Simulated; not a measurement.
# Ho2Ni4, a composed functional +U: a self-consistent calculation at fixed positions

Program: an electronic-structure code (development build), plane waves with its own PAW datasets. The cell is a known structure type with other elements put in, then strained and with its atoms displaced. It was generated, and needn't be a real material.

## Input

Lengths are in Å, energies in eV and positions fractional. Keys for the starting density, mixing and convergence are left out.

```yaml
crystal:
  lattice:
    - [0.088899, 3.479906, 3.640277]
    - [3.618295, 0.052387, 3.676789]
    - [3.608764, 3.506888, 0.061918]
  atoms:
    - { symbol: Ho, position: [0.988562, 0.97782, 0.996002] }
    - { symbol: Ho, position: [0.248716, 0.251071, 0.259865] }
    - { symbol: Ni, position: [0.620773, 0.610011, 0.626288] }
    - { symbol: Ni, position: [0.094116, 0.64933, 0.615198] }
    - { symbol: Ni, position: [0.631284, 0.639946, 0.119846] }
    - { symbol: Ni, position: [0.649938, 0.123293, 0.612125] }
kpoints:
  mp_grid: { grid: [5, 5, 5], shift: [0.5, 0.0, 0.0] }
magnetization:
  spin_polarized: false
scf:
  occupations: { method: fermi_dirac }
hamiltonian:
  pseudopotentials: { kind: paw }
  xc:
    exchange: { pbe: { weight: 1.0, kappa: 0.847, mu: 0.1337 } }
    correlation: lda
  hubbard:
    projectors: all-electron-ortho-atomic
    sites:
      - { species: Ho, l: f, u_eff: 4.93 }
      - { species: Ni, l: d, u_eff: 1.8 }
basis:
  ecutwfc: 420
```

## Result

- Free energy: -45902.3030 eV per cell, -7650.3838 eV per atom (its zero depends on the PAW datasets)
- Energy extrapolated to zero smearing: -45902.1444 eV per cell
- Valence electrons: 114
- k-points at the start of the run: 63
- Spin: not polarised

Electrons near each atom are the smooth valence density's integral over a sphere (radii in Å: Ho 1.40, Ni 1.38). The spheres may overlap, only waves up to 11 Å⁻¹ are summed, and the values aren't ionic charges.

| Atom | Electrons |
|---|---|
| Ho 1 | 19.09 |
| Ho 2 | 19.06 |
| Ni 3 | 17.86 |
| Ni 4 | 17.88 |
| Ni 5 | 17.85 |
| Ni 6 | 17.89 |

Eigenvalues of the Hubbard occupation matrices (for one spin):

- Ho 1 4f: 0.01 0.25 1.00 1.00 1.00 1.00 1.00
- Ho 2 4f: 0.01 0.25 1.00 1.00 1.00 1.00 1.00
- Ni 3 3d: 0.87 0.88 0.90 0.92 0.92
- Ni 4 3d: 0.87 0.87 0.90 0.92 0.92
- Ni 5 3d: 0.87 0.87 0.90 0.92 0.92
- Ni 6 3d: 0.87 0.87 0.89 0.91 0.92

Long-wave Fourier components of the smooth valence density, as its integral over the cell times exp(-iG·r), in electrons:

| h k l | d, Å | Re | Im |
|---|---|---|---|
| 1 1 1 | 4.180 | -6.98 | 0.17 |
| 0 1 0 | 4.097 | -3.93 | 9.48 |
| 0 0 1 | 4.087 | -7.73 | 4.94 |
| 1 0 0 | 4.044 | -1.71 | 10.8 |
| 1 1 0 | 3.627 | 1.03 | 3.24 |
| 0 1 1 | 3.567 | -0.68 | 3.54 |
| 1 0 1 | 3.466 | -4.48 | 1.81 |
| 1 2 1 | 2.579 | 23.3 | -1.36 |
| 1 1 2 | 2.514 | 23.1 | 3.39 |
| 2 1 1 | 2.514 | 23.3 | -6.86 |
| 1 0 -1 | 2.509 | 23.3 | -1.85 |
| 0 1 -1 | 2.498 | 23.2 | 3.04 |
| 1 -1 0 | 2.459 | 24.0 | -2.89 |
| 2 2 1 | 2.200 | 27.7 | -18.5 |

This state isn't known to be the ground state.
